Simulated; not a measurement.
# Cl6Gd2LiTb, PBE +U: a self-consistent calculation at fixed positions

Program: an electronic-structure code (development build), plane waves with its own PAW datasets. The cell is a known structure type with other elements put in, at an estimated volume. It was generated, and needn't be a real material.

## Input

Lengths are in Å, energies in eV and positions fractional. Keys for the starting density, mixing and convergence are left out.

```yaml
crystal:
  lattice:
    - [0.0, 5.07876048, 5.07876048]
    - [5.07876048, 0.0, 5.07876048]
    - [5.07876048, 5.07876048, 0.0]
  atoms:
    - { symbol: Cl, position: [0.75, 0.25, 0.25] }
    - { symbol: Cl, position: [0.25, 0.75, 0.25] }
    - { symbol: Cl, position: [0.25, 0.75, 0.75] }
    - { symbol: Cl, position: [0.75, 0.25, 0.75] }
    - { symbol: Cl, position: [0.25, 0.25, 0.75] }
    - { symbol: Cl, position: [0.75, 0.75, 0.25] }
    - { symbol: Gd, position: [0.25, 0.25, 0.25] }
    - { symbol: Gd, position: [0.75, 0.75, 0.75] }
    - { symbol: Li, position: [0.5, 0.5, 0.5] }
    - { symbol: Tb, position: [0.0, 0.0, 0.0] }
kpoints:
  mp_grid: { grid: [3, 3, 3], shift: [0.0, 0.0, 0.0] }
magnetization:
  spin_polarized: true
scf:
  occupations: { method: fermi_dirac }
hamiltonian:
  pseudopotentials: { kind: paw }
  xc: pbe
  hubbard:
    projectors: all-electron-ortho-atomic
    sites:
      - { species: Gd, l: f, u_eff: 2.03 }
      - { species: Tb, l: f, u_eff: 5.82 }
basis:
  ecutwfc: 420
```

## Result

- Free energy: -35302.8364 eV per cell, -3530.2836 eV per atom (its zero depends on the PAW datasets)
- Energy extrapolated to zero smearing: -35302.6461 eV per cell
- Valence electrons: 100
- k-points at the start of the run: 14 (the crystal's symmetry wasn't imposed)
- Spin: collinear
- Total spin moment of the cell: about -21.4 μB

Electrons near each atom are the smooth valence density's integral over a sphere (radii in Å: Cl 1.28, Gd 1.40, Li 1.40, Tb 1.40). The spheres may overlap, only waves up to 11 Å⁻¹ are summed, and the values aren't ionic charges. The spin moments are the program's own, from other spheres that don't overlap.

| Atom | Electrons | Spin moment, μB |
|---|---|---|
| Cl 1 | 6.26 | -0.01 |
| Cl 2 | 6.26 | -0.01 |
| Cl 3 | 6.26 | -0.01 |
| Cl 4 | 6.26 | -0.01 |
| Cl 5 | 6.26 | -0.01 |
| Cl 6 | 6.26 | -0.01 |
| Gd 7 | 15.67 | -7.02 |
| Gd 8 | 15.67 | -7.02 |
| Li 9 | 2.67 | 0.00 |
| Tb 10 | 16.95 | -6.00 |

Long-wave Fourier components of the smooth valence density, as its integral over the cell times exp(-iG·r), in electrons:

| h k l | d, Å | Re | Im |
|---|---|---|---|
| 0 0 1 | 5.864 | 13.7 | 0.00 |
| 0 1 0 | 5.864 | 13.7 | 0.00 |
| 1 0 0 | 5.864 | 13.7 | 0.00 |
| 1 1 1 | 5.864 | 13.7 | 0.00 |
| 0 1 1 | 5.079 | 0.23 | 0.00 |
| 1 0 1 | 5.079 | 0.23 | 0.00 |
| 1 1 0 | 5.079 | 0.23 | 0.00 |
| 1 2 1 | 3.591 | 30.1 | 0.00 |
| 2 1 1 | 3.591 | 30.1 | 0.00 |
| 0 1 -1 | 3.591 | 30.1 | 0.00 |
| 1 0 -1 | 3.591 | 30.1 | 0.00 |
| 1 1 2 | 3.591 | 30.1 | 0.00 |
| 1 -1 0 | 3.591 | 30.1 | 0.00 |
| 0 1 2 | 3.063 | 9.86 | 0.00 |

This state isn't known to be the ground state. An open f shell has many self-consistent states, and a run often ends in a higher one.
